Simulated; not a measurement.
# W2Se4, LDA: a self-consistent calculation at fixed positions

Program: an electronic-structure code (development build), plane waves with its own PAW datasets. The cell matches entry 9009146 of the Crystallography Open Database, at 1.000 times its volume per atom.

## Input

Lengths are in Å, energies in eV and positions fractional. Keys for the starting density, mixing and convergence are left out.

```yaml
crystal:
  lattice:
    - [3.28948171, 0.0, 0.0]
    - [-1.64474085, 2.84877115, 0.0]
    - [0.0, 0.0, 12.96795677]
  atoms:
    - { symbol: W, position: [0.33333, 0.66667, 0.25] }
    - { symbol: W, position: [0.66666, 0.33333, 0.75] }
    - { symbol: Se, position: [0.33333, 0.66667, 0.621] }
    - { symbol: Se, position: [0.66666, 0.33333, 0.121] }
    - { symbol: Se, position: [0.33333, 0.66667, 0.879] }
    - { symbol: Se, position: [0.66667, 0.33334, 0.379] }
kpoints:
  mp_grid: { grid: [6, 6, 2], shift: [0.0, 0.0, 0.5] }
magnetization:
  spin_polarized: false
scf:
  occupations: { method: fermi_dirac, width: 0.1242 }
  lower_state_search: "off"
hamiltonian:
  pseudopotentials: { kind: paw }
  xc: lda
basis:
  ecutwfc: 420
```

## Result

- Free energy: -41796.3261 eV per cell, -6966.0543 eV per atom (its zero depends on the PAW datasets)
- Energy extrapolated to zero smearing: -41796.3244 eV per cell
- Valence electrons: 92
- k-points at the start of the run: 7
- Spin: not polarised

Electrons near each atom are the smooth valence density's integral over a sphere (radii in Å: W 1.40, Se 1.40). The spheres may overlap, only waves up to 11 Å⁻¹ are summed, and the values aren't ionic charges.

| Atom | Electrons |
|---|---|
| W 1 | 12.63 |
| W 2 | 12.63 |
| Se 3 | 15.25 |
| Se 4 | 15.25 |
| Se 5 | 15.25 |
| Se 6 | 15.25 |

Long-wave Fourier components of the smooth valence density, as its integral over the cell times exp(-iG·r), in electrons:

| h k l | d, Å | Re | Im |
|---|---|---|---|
| 0 0 2 | 6.484 | -21.0 | 0.00 |
| 0 0 4 | 3.242 | -29.4 | 0.00 |
| 0 1 0 | 2.849 | -28.0 | 0.00 |
| 1 0 0 | 2.849 | -28.0 | 0.00 |
| 1 -1 0 | 2.849 | -28.0 | 0.00 |
| 0 1 1 | 2.782 | -13.1 | 0.00 |
| 0 1 -1 | 2.782 | 13.1 | 0.00 |
| 1 0 1 | 2.782 | 13.1 | 0.00 |
| 1 0 -1 | 2.782 | -13.1 | 0.00 |
| 1 -1 1 | 2.782 | -13.1 | 0.00 |
| 1 -1 -1 | 2.782 | 13.1 | 0.00 |
| 0 1 2 | 2.608 | 5.08 | 0.00 |
| 0 1 -2 | 2.608 | 5.08 | 0.00 |
| 1 0 2 | 2.608 | 5.08 | 0.00 |

This state isn't known to be the ground state.
